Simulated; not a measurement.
# SI2, PBE0 with spin-orbit coupling: a self-consistent calculation at fixed positions

Program: an electronic-structure code (development build), plane waves with its own PAW datasets. The cell is a known structure type with other elements put in, then strained and with its atoms displaced. It was generated, and needn't be a real material.

## Input

Lengths are in Å, energies in eV and positions fractional. Keys for the starting density, mixing and convergence are left out.

```yaml
crystal:
  lattice:
    - [0.037602, 4.022012, 4.111269]
    - [4.187001, 0.020205, 4.128666]
    - [4.215239, 4.067647, -0.008033]
  atoms:
    - { symbol: S, position: [0.01415, 0.972111, 0.03101] }
    - { symbol: I, position: [0.179429, 0.281231, 0.289393] }
    - { symbol: I, position: [0.731314, 0.738462, 0.77535] }
kpoints:
  mp_grid: { grid: [2, 2, 2], shift: [0, 0, 0] }
magnetization:
  noncollinear: true
  spin_orbit: true
scf:
  occupations: { method: fermi_dirac }
hamiltonian:
  pseudopotentials: { kind: paw_fr }
  xc: pbe0
basis:
  ecutwfc: 420
```

## Result

The hybrid ran on the mesh above. Its free energy and density were then corrected to a 4×4×4 mesh, by adding the change that a PBE run showed between the two meshes.

- Free energy: -15927.6786 eV per cell, -5309.2262 eV per atom (its zero depends on the PAW datasets)
- Valence electrons: 40
- k-points at the start of the run: 8
- Spin: spinor wavefunctions, with every site's spin moment under 0.01 μB

Electrons near each atom are the smooth valence density's integral over a sphere (radii in Å: S 1.32, I 1.40). The spheres may overlap, only waves up to 11 Å⁻¹ are summed, and the values aren't ionic charges.

| Atom | Electrons |
|---|---|
| S 1 | 4.71 |
| I 2 | 14.84 |
| I 3 | 14.84 |

Long-wave Fourier components of the smooth valence density, as its integral over the cell times exp(-iG·r), in electrons:

| h k l | d, Å | Re | Im |
|---|---|---|---|
| 0 0 1 | 4.780 | 3.01 | -0.59 |
| 1 1 1 | 4.767 | 4.63 | -0.42 |
| 0 1 0 | 4.736 | 0.58 | 0.89 |
| 1 0 0 | 4.710 | 8.32 | 0.93 |
| 0 1 1 | 4.182 | -20.1 | 6.47 |
| 1 1 0 | 4.124 | -20.7 | -5.10 |
| 1 0 1 | 4.034 | -21.0 | -2.98 |
| 1 2 1 | 2.940 | 21.9 | -0.77 |
| 1 0 -1 | 2.933 | 19.4 | 9.16 |
| 1 1 2 | 2.927 | 21.4 | -4.34 |
| 0 1 -1 | 2.893 | 21.4 | 3.57 |
| 1 -1 0 | 2.881 | 19.7 | 5.59 |
| 2 1 1 | 2.875 | 20.5 | 5.09 |
| 1 2 2 | 2.522 | -1.60 | 0.54 |

A later search on this cell and these settings reached a lower state, so the state above isn't the ground state.
